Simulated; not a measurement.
# F6Cr2K2, PBE: a self-consistent calculation at fixed positions

Program: an electronic-structure code (development build), plane waves with its own PAW datasets. The cell matches entry 4124106 of the Crystallography Open Database, at 1.022 times its volume per atom.

## Input

Lengths are in Å, energies in eV and positions fractional. Keys for the starting density, mixing and convergence are left out.

```yaml
crystal:
  lattice:
    - [-0.377827, 5.864808, 0.0]
    - [2.745163, 2.932404, 4.318441]
    - [2.745163, 2.932404, -4.318441]
  atoms:
    - { symbol: F, position: [0.963, 0.239, 0.239] }
    - { symbol: F, position: [0.037, 0.761, 0.761] }
    - { symbol: F, position: [0.5, 0.2305, 0.7695] }
    - { symbol: F, position: [0.5, 0.7695, 0.2305] }
    - { symbol: F, position: [0.442, 0.278, 0.278] }
    - { symbol: F, position: [0.558, 0.722, 0.722] }
    - { symbol: Cr, position: [0.5, 0.5, 0.5] }
    - { symbol: K, position: [0.0, 0.2516, 0.7484] }
    - { symbol: K, position: [0.0, 0.7484, 0.2516] }
    - { symbol: Cr, position: [0.5, 0.0, 0.0] }
kpoints:
  mp_grid: { grid: [4, 4, 4], shift: [0.0, 0.5, 0.5] }
magnetization:
  spin_polarized: false
scf:
  occupations: { method: fermi_dirac }
  lower_state_search: "off"
hamiltonian:
  pseudopotentials: { kind: paw }
  xc: pbe
total_charge: 1
basis:
  ecutwfc: 420
```

## Result

- Free energy: -14692.2140 eV per cell, -1469.2214 eV per atom (its zero depends on the PAW datasets)
- Energy extrapolated to zero smearing: -14691.9318 eV per cell
- Valence electrons: 87
- k-points at the start of the run: 22
- Spin: not polarised

Electrons near each atom are the smooth valence density's integral over a sphere (radii in Å: F 0.96, Cr 1.40, K 1.40). The spheres may overlap, only waves up to 11 Å⁻¹ are summed, and the values aren't ionic charges.

| Atom | Electrons |
|---|---|
| F 1 | 6.67 |
| F 2 | 6.67 |
| F 3 | 6.66 |
| F 4 | 6.66 |
| F 5 | 6.68 |
| F 6 | 6.68 |
| Cr 7 | 13.15 |
| K 8 | 7.80 |
| K 9 | 7.80 |
| Cr 10 | 13.19 |

Long-wave Fourier components of the smooth valence density, as its integral over the cell times exp(-iG·r), in electrons:

| h k l | d, Å | Re | Im |
|---|---|---|---|
| 1 0 1 | 4.852 | -0.29 | 0.00 |
| 1 1 0 | 4.852 | -0.29 | 0.00 |
| 0 0 1 | 4.847 | 0.08 | 0.00 |
| 0 1 0 | 4.847 | 0.08 | 0.00 |
| 0 1 -1 | 4.318 | 21.9 | 0.00 |
| 1 0 0 | 4.284 | -21.0 | 0.00 |
| 1 1 1 | 4.017 | -20.4 | 0.00 |
| 1 1 -1 | 3.041 | -17.7 | 0.00 |
| 1 -1 1 | 3.041 | -17.7 | 0.00 |
| 1 0 2 | 2.941 | -16.9 | 0.00 |
| 1 2 0 | 2.941 | -16.9 | 0.00 |
| 2 1 1 | 2.932 | 20.0 | 0.00 |
| 0 1 1 | 2.928 | 18.0 | 0.00 |
| 1 2 -1 | 2.584 | 5.02 | 0.00 |

This state isn't known to be the ground state.
